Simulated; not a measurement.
# TiO2H, PBE: a self-consistent calculation at fixed positions

Program: an electronic-structure code (development build), plane waves with its own PAW datasets. The cell is a known structure type with other elements put in, at an estimated volume. It was generated, and needn't be a real material.

## Input

Lengths are in Å, energies in eV and positions fractional. Keys for the starting density, mixing and convergence are left out.

```yaml
crystal:
  lattice:
    - [2.97808692, 0.0, 0.0]
    - [-1.48904346, 2.57910111, 0.0]
    - [-1.48904346, 0.85969667, 4.57872337]
  atoms:
    - { symbol: Ti, position: [0.0, 0.0, 0.0], spin: 1, spin_axis: [1.0, 0.0, 0.0] }
    - { symbol: O, position: [0.4051, 0.5949, 0.2153] }
    - { symbol: O, position: [0.5949, 0.4051, 0.7847] }
    - { symbol: H, position: [0.5, 0.5, 0.5] }
kpoints:
  mp_grid: { grid: [7, 7, 4], shift: [0.0, 0.0, 0.5] }
magnetization:
  noncollinear: true
  spin_orbit: false
  spin_spiral: { q: [0.0, 0.0, 0.0] }
scf:
  occupations: { method: cold, width: 0.0326 }
hamiltonian:
  pseudopotentials: { kind: paw }
  xc: pbe
basis:
  ecutwfc: 420
```

## Result

- Free energy: -3653.4971 eV per cell, -913.3743 eV per atom (its zero depends on the PAW datasets)
- Energy extrapolated to zero smearing: -3653.4972 eV per cell
- Valence electrons: 25
- k-points at the start of the run: 56
- Spin: spinor wavefunctions

Electrons near each atom are the smooth valence density's integral over a sphere (radii in Å: Ti 1.40, O 0.95, H 0.66). The spheres may overlap, only waves up to 11 Å⁻¹ are summed, and the values aren't ionic charges. The spin moments are the program's own, under a smooth weight round each atom that overlaps its neighbours', so an atom can show some of a neighbour's spin and they needn't add up to the total. Each is in the spiral's frame at its atom.

| Atom | Electrons | Spin moment (x, y, z), μB |
|---|---|---|
| Ti 1 | 12.03 | 0.75, 0.00, 0.00 |
| O 2 | 5.84 | 0.16, 0.00, 0.00 |
| O 3 | 5.84 | 0.16, 0.00, 0.00 |
| H 4 | 0.65 | 0.05, 0.00, 0.00 |

Long-wave Fourier components of the smooth valence density, as its integral over the cell times exp(-iG·r), in electrons:

| h k l | d, Å | Re | Im |
|---|---|---|---|
| 0 0 1 | 4.579 | 10.9 | 0.00 |
| 1 0 0 | 2.535 | -0.67 | 0.00 |
| 1 -1 -1 | 2.535 | -0.67 | 0.00 |
| 0 1 0 | 2.535 | -0.67 | 0.00 |
| 1 -1 0 | 2.414 | 9.24 | 0.00 |
| 0 1 1 | 2.414 | 9.24 | 0.00 |
| 1 0 -1 | 2.414 | 9.24 | 0.00 |
| 0 0 2 | 2.289 | -0.49 | 0.00 |
| 1 0 1 | 2.062 | 0.74 | 0.00 |
| 0 1 -1 | 2.062 | 0.74 | 0.00 |
| 1 -1 -2 | 2.062 | 0.74 | 0.00 |
| 0 1 2 | 1.880 | 9.73 | 0.00 |
| 1 0 -2 | 1.880 | 9.73 | 0.00 |
| 1 -1 1 | 1.880 | 9.72 | 0.00 |

This state isn't known to be the ground state.
